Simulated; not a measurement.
# Cm2O4, r2SCAN: a self-consistent calculation at fixed positions

Program: an electronic-structure code (development build), plane waves with its own PAW datasets. The cell is strained, with displaced atoms. It was generated, and needn't be a real material.

## Input

Lengths are in Å, energies in eV and positions fractional. Keys for the starting density, mixing and convergence are left out.

```yaml
crystal:
  lattice:
    - [-2.719882, 5.428091, 2.715785]
    - [2.702436, -0.007376, 2.713091]
    - [2.705027, 2.711601, -0.009967]
  atoms:
    - { symbol: Cm, position: [0.005289, 0.031133, 0.975948], spin: 7.0 }
    - { symbol: Cm, position: [0.488531, 0.491906, 0.020874], spin: 7.0 }
    - { symbol: O, position: [0.13833, 0.368195, 0.248692], spin: 0.0 }
    - { symbol: O, position: [0.625039, 0.881719, 0.243038], spin: 0.0 }
    - { symbol: O, position: [0.375121, 0.105979, 0.776624], spin: 0.0 }
    - { symbol: O, position: [0.871525, 0.641242, 0.737186], spin: 0.0 }
kpoints:
  mp_grid: { grid: [3, 6, 6], shift: [0.0, 0.5, 0.0] }
magnetization:
  spin_polarized: true
scf:
  occupations: { method: gaussian, width: 0.0121 }
hamiltonian:
  pseudopotentials: { kind: paw }
  xc: r2scan
basis:
  ecutwfc: 500
```

## Result

- Free energy: -34680.6721 eV per cell, -5780.1120 eV per atom (its zero depends on the PAW datasets)
- Energy extrapolated to zero smearing: -34680.6719 eV per cell
- Valence electrons: 60
- k-points at the start of the run: 54
- Spin: collinear
- Total spin moment of the cell: about 12.0 μB

Electrons near each atom are the smooth valence density's integral over a sphere (radii in Å: Cm 1.40, O 0.95). The spheres may overlap, only waves up to 11 Å⁻¹ are summed, and the values aren't ionic charges. The spin moments are the program's own, from other spheres that don't overlap.

| Atom | Electrons | Spin moment, μB |
|---|---|---|
| Cm 1 | 15.37 | 5.93 |
| Cm 2 | 15.43 | 5.74 |
| O 3 | 5.75 | -0.14 |
| O 4 | 5.67 | -0.25 |
| O 5 | 5.73 | -0.18 |
| O 6 | 5.68 | -0.22 |

Long-wave Fourier components of the smooth valence density, as the integral over the cell of the density times exp(-iG·r), in electrons:

| h k l | d, Å | Re | Im |
|---|---|---|---|
| 1 0 0 | 6.274 | -0.41 | -1.79 |
| 0 1 0 | 3.277 | 0.86 | -2.09 |
| 1 0 1 | 3.276 | -1.41 | 1.34 |
| 0 1 1 | 3.261 | -0.05 | 0.12 |
| 0 0 1 | 3.139 | 20.4 | 0.12 |
| 2 0 0 | 3.137 | 18.8 | 0.82 |
| 1 -1 0 | 3.135 | 20.2 | 1.83 |
| 1 1 1 | 3.124 | 19.7 | -0.85 |
| 1 1 0 | 2.719 | -0.11 | -0.71 |
| 2 0 1 | 2.715 | 0.23 | 1.52 |
| 1 -1 -1 | 2.708 | 0.05 | 1.59 |
| 1 0 -1 | 2.495 | -0.39 | -3.77 |
| 2 -1 0 | 2.491 | 1.34 | 0.26 |
| 2 1 1 | 2.486 | 0.49 | -1.49 |

This state isn't known to be the ground state. An open f shell has many self-consistent states, and a run often ends in a higher one.
